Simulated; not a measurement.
# I6C2H2, PBE: a self-consistent calculation at fixed positions

Program: an electronic-structure code (development build), plane waves with its own PAW datasets. The cell matches entry 5900001 of the Crystallography Open Database, at 1.018 times its volume per atom.

## Input

Lengths are in Å, energies in eV and positions fractional. Keys for the starting density, mixing and convergence are left out.

```yaml
crystal:
  lattice:
    - [3.43506, 5.949695, 0.0]
    - [-3.43506, 5.949695, 0.0]
    - [0.0, 0.0, 7.574232]
  atoms:
    - { symbol: I, position: [0.356, 0.688, 0.0] }
    - { symbol: I, position: [0.312, 0.044, 0.5] }
    - { symbol: I, position: [0.956, 0.356, 0.0] }
    - { symbol: I, position: [0.644, 0.312, 0.5] }
    - { symbol: I, position: [0.688, 0.956, 0.0] }
    - { symbol: I, position: [0.044, 0.644, 0.5] }
    - { symbol: C, position: [0.66667, 0.66666, 0.096] }
    - { symbol: C, position: [0.33334, 0.33333, 0.596] }
    - { symbol: H, position: [0.66667, 0.66666, 0.239] }
    - { symbol: H, position: [0.33334, 0.33333, 0.739] }
kpoints:
  mp_grid: { grid: [3, 3, 3], shift: [0.0, 0.0, 0.5] }
magnetization:
  spin_polarized: false
scf:
  occupations: { method: cold, width: 0.0148 }
  lower_state_search: "off"
hamiltonian:
  pseudopotentials: { kind: paw }
  xc: pbe
total_charge: -1
basis:
  ecutwfc: 420
```

## Result

- Free energy: -45602.1259 eV per cell, -4560.2126 eV per atom (its zero depends on the PAW datasets)
- Energy extrapolated to zero smearing: -45602.1258 eV per cell
- Valence electrons: 113
- k-points at the start of the run: 6
- Spin: not polarised

Electrons near each atom are the smooth valence density's integral over a sphere (radii in Å: I 1.40, C 1.06, H 0.66). The spheres may overlap, only waves up to 11 Å⁻¹ are summed, and the values aren't ionic charges.

| Atom | Electrons |
|---|---|
| I 1 | 15.13 |
| I 2 | 15.13 |
| I 3 | 15.13 |
| I 4 | 15.13 |
| I 5 | 15.13 |
| I 6 | 15.13 |
| C 7 | 3.90 |
| C 8 | 3.90 |
| H 9 | 0.88 |
| H 10 | 0.88 |

Long-wave Fourier components of the smooth valence density, as its integral over the cell times exp(-iG·r), in electrons:

| h k l | d, Å | Re | Im |
|---|---|---|---|
| 0 1 0 | 5.950 | -5.30 | 0.00 |
| 1 0 0 | 5.950 | -5.30 | 0.00 |
| 1 1 0 | 5.950 | -5.30 | 0.00 |
| 0 1 1 | 4.679 | 4.30 | 15.5 |
| 0 1 -1 | 4.679 | -4.30 | 15.5 |
| 1 0 1 | 4.679 | 4.30 | 15.5 |
| 1 0 -1 | 4.679 | -4.30 | 15.5 |
| 1 1 1 | 4.679 | -4.30 | -15.5 |
| 1 1 -1 | 4.679 | 4.30 | -15.5 |
| 0 0 2 | 3.787 | 72.2 | -5.61 |
| 1 2 0 | 3.435 | -25.3 | 0.00 |
| 1 -1 0 | 3.435 | -25.3 | 0.00 |
| 2 1 0 | 3.435 | -25.3 | 0.00 |
| 0 1 2 | 3.195 | -0.97 | 2.24 |

This state isn't known to be the ground state.
